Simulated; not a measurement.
# Br6S2Re, r2SCAN: a self-consistent calculation at fixed positions

Program: an electronic-structure code (development build), plane waves with its own PAW datasets. The cell is a known structure type with other elements put in, then strained and with its atoms displaced. It was generated, and needn't be a real material.

## Input

Lengths are in Å, energies in eV and positions fractional. Keys for the starting density, mixing and convergence are left out.

```yaml
crystal:
  lattice:
    - [4.436907, 0.064288, 0.017414]
    - [-0.436827, 7.255544, -0.160207]
    - [-1.184654, -2.436333, 8.200721]
  atoms:
    - { symbol: Br, position: [0.409093, 0.985375, 0.288918] }
    - { symbol: Br, position: [0.576679, 0.954223, 0.743703] }
    - { symbol: Br, position: [0.233072, 0.311007, 0.066636] }
    - { symbol: Br, position: [0.73949, 0.705186, 0.937773] }
    - { symbol: S, position: [0.174205, 0.237615, 0.278722] }
    - { symbol: S, position: [0.809862, 0.738129, 0.710435] }
    - { symbol: Re, position: [0.519379, 0.475724, 0.506954] }
    - { symbol: Br, position: [0.206721, 0.379265, 0.646309] }
    - { symbol: Br, position: [0.805395, 0.640248, 0.348756] }
kpoints:
  mp_grid: { grid: [4, 3, 3], shift: [0.0, 0.5, 0.0] }
magnetization:
  spin_polarized: false
scf:
  occupations: { method: fermi_dirac }
  lower_state_search: "off"
hamiltonian:
  pseudopotentials: { kind: paw }
  xc: r2scan
basis:
  ecutwfc: 500
```

## Result

- Free energy: -29445.1842 eV per cell, -3271.6871 eV per atom (its zero depends on the PAW datasets)
- Energy extrapolated to zero smearing: -29445.1006 eV per cell
- Valence electrons: 69
- k-points at the start of the run: 19
- Spin: not polarised

Electrons near each atom are the smooth valence density's integral over a sphere (radii in Å: Br 1.40, S 1.32, Re 1.40). The spheres may overlap, only waves up to 11 Å⁻¹ are summed, and the values aren't ionic charges.

| Atom | Electrons |
|---|---|
| Br 1 | 6.14 |
| Br 2 | 6.54 |
| Br 3 | 6.20 |
| Br 4 | 6.25 |
| S 5 | 5.54 |
| S 6 | 6.02 |
| Re 7 | 13.81 |
| Br 8 | 6.37 |
| Br 9 | 6.12 |

Long-wave Fourier components of the smooth valence density, as its integral over the cell times exp(-iG·r), in electrons:

| h k l | d, Å | Re | Im |
|---|---|---|---|
| 0 0 1 | 8.151 | -13.6 | 0.36 |
| 0 1 0 | 6.920 | -13.4 | 0.99 |
| 0 1 -1 | 6.303 | 20.4 | 2.92 |
| 0 1 1 | 4.627 | 4.18 | 0.13 |
| 1 0 0 | 4.377 | -12.6 | 1.20 |
| 1 0 -1 | 4.138 | 17.3 | 0.90 |
| 0 1 -2 | 4.098 | -9.46 | -6.63 |
| 0 0 2 | 4.075 | -0.59 | 0.03 |
| 1 -1 0 | 3.861 | 20.9 | -0.93 |
| 1 1 -1 | 3.663 | -2.99 | -0.28 |
| 1 0 1 | 3.625 | 2.15 | -2.26 |
| 0 2 -1 | 3.603 | -8.28 | -3.14 |
| 1 1 0 | 3.556 | -15.7 | -1.51 |
| 1 -1 1 | 3.531 | -11.2 | 4.46 |

This state isn't known to be the ground state.
